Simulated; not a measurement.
# Ba2Ti2O6, r2SCAN +U: a self-consistent calculation at fixed positions

Program: an electronic-structure code (development build), plane waves with its own PAW datasets. The cell matches entry 9014668 of the Crystallography Open Database, at 1.023 times its volume per atom.

## Input

Lengths are in Å, energies in eV and positions fractional. Keys for the starting density, mixing and convergence are left out.

```yaml
crystal:
  lattice:
    - [4.02930962, 4.02930962, 0.0]
    - [0.0, 4.02930962, 4.05288815]
    - [4.02930962, 0.0, 4.05288815]
  atoms:
    - { symbol: Ba, position: [0.0, 0.0, 0.0] }
    - { symbol: Ba, position: [0.5, 0.5, 0.5] }
    - { symbol: Ti, position: [0.24895, 0.25105, 0.25105] }
    - { symbol: Ti, position: [0.74895, 0.75105, 0.75105] }
    - { symbol: O, position: [0.00765, 0.49235, 0.49235] }
    - { symbol: O, position: [0.50765, 0.99235, 0.99235] }
    - { symbol: O, position: [0.4935, 0.5065, 0.0065] }
    - { symbol: O, position: [0.9935, 0.0065, 0.5065] }
    - { symbol: O, position: [0.4935, 0.0065, 0.5065] }
    - { symbol: O, position: [0.9935, 0.5065, 0.0065] }
kpoints:
  mp_grid: { grid: [4, 4, 4], shift: [0.0, 0.0, 0.0] }
magnetization:
  spin_polarized: false
scf:
  occupations: { method: fermi_dirac }
hamiltonian:
  pseudopotentials: { kind: paw }
  xc: r2scan
  hubbard:
    projectors: atomic
    sites:
      - { species: Ti, l: d, u_eff: 5.01 }
      - { species: O, l: p, u_eff: 6.12 }
basis:
  ecutwfc: 500
```

## Result

- Free energy: -20349.6304 eV per cell, -2034.9630 eV per atom (its zero depends on the PAW datasets)
- Energy extrapolated to zero smearing: -20349.6304 eV per cell
- Valence electrons: 80
- k-points at the start of the run: 13
- Spin: not polarised

Electrons near each atom are the smooth valence density's integral over a sphere (radii in Å: Ba 1.40, Ti 1.40, O 0.95). The spheres may overlap, only waves up to 11 Å⁻¹ are summed, and the values aren't ionic charges.

| Atom | Electrons |
|---|---|
| Ba 1 | 7.40 |
| Ba 2 | 7.40 |
| Ti 3 | 11.28 |
| Ti 4 | 11.28 |
| O 5 | 5.82 |
| O 6 | 5.82 |
| O 7 | 5.82 |
| O 8 | 5.82 |
| O 9 | 5.82 |
| O 10 | 5.82 |

Eigenvalues of the Hubbard occupation matrices (for one spin):

- Ti 3 3d: 0.22 0.22 0.22 0.47 0.47
- Ti 4 3d: 0.22 0.22 0.22 0.47 0.47
- O 5 2p: 0.92 0.95 0.95
- O 6 2p: 0.92 0.95 0.95
- O 7 2p: 0.92 0.95 0.95
- O 8 2p: 0.92 0.95 0.95
- O 9 2p: 0.92 0.95 0.95
- O 10 2p: 0.92 0.95 0.95

Long-wave Fourier components of the smooth valence density, as its integral over the cell times exp(-iG·r), in electrons:

| h k l | d, Å | Re | Im |
|---|---|---|---|
| 0 1 1 | 4.053 | -16.8 | 3.01 |
| 1 0 1 | 4.029 | -16.8 | 0.00 |
| 1 1 0 | 4.029 | -16.8 | 0.00 |
| 1 0 -1 | 2.857 | 10.7 | 1.06 |
| 1 1 2 | 2.857 | 10.7 | -1.06 |
| 1 2 1 | 2.857 | 10.7 | -1.06 |
| 1 -1 0 | 2.857 | 10.7 | 1.06 |
| 2 1 1 | 2.849 | 10.6 | 0.00 |
| 0 1 -1 | 2.849 | 10.6 | 0.00 |
| 0 0 2 | 2.331 | 14.9 | -0.35 |
| 0 2 0 | 2.331 | 14.9 | -0.35 |
| 2 0 0 | 2.331 | 14.9 | 0.35 |
| 2 2 2 | 2.331 | 14.9 | -0.35 |
| 0 2 2 | 2.026 | 30.2 | -1.07 |

This state isn't known to be the ground state.
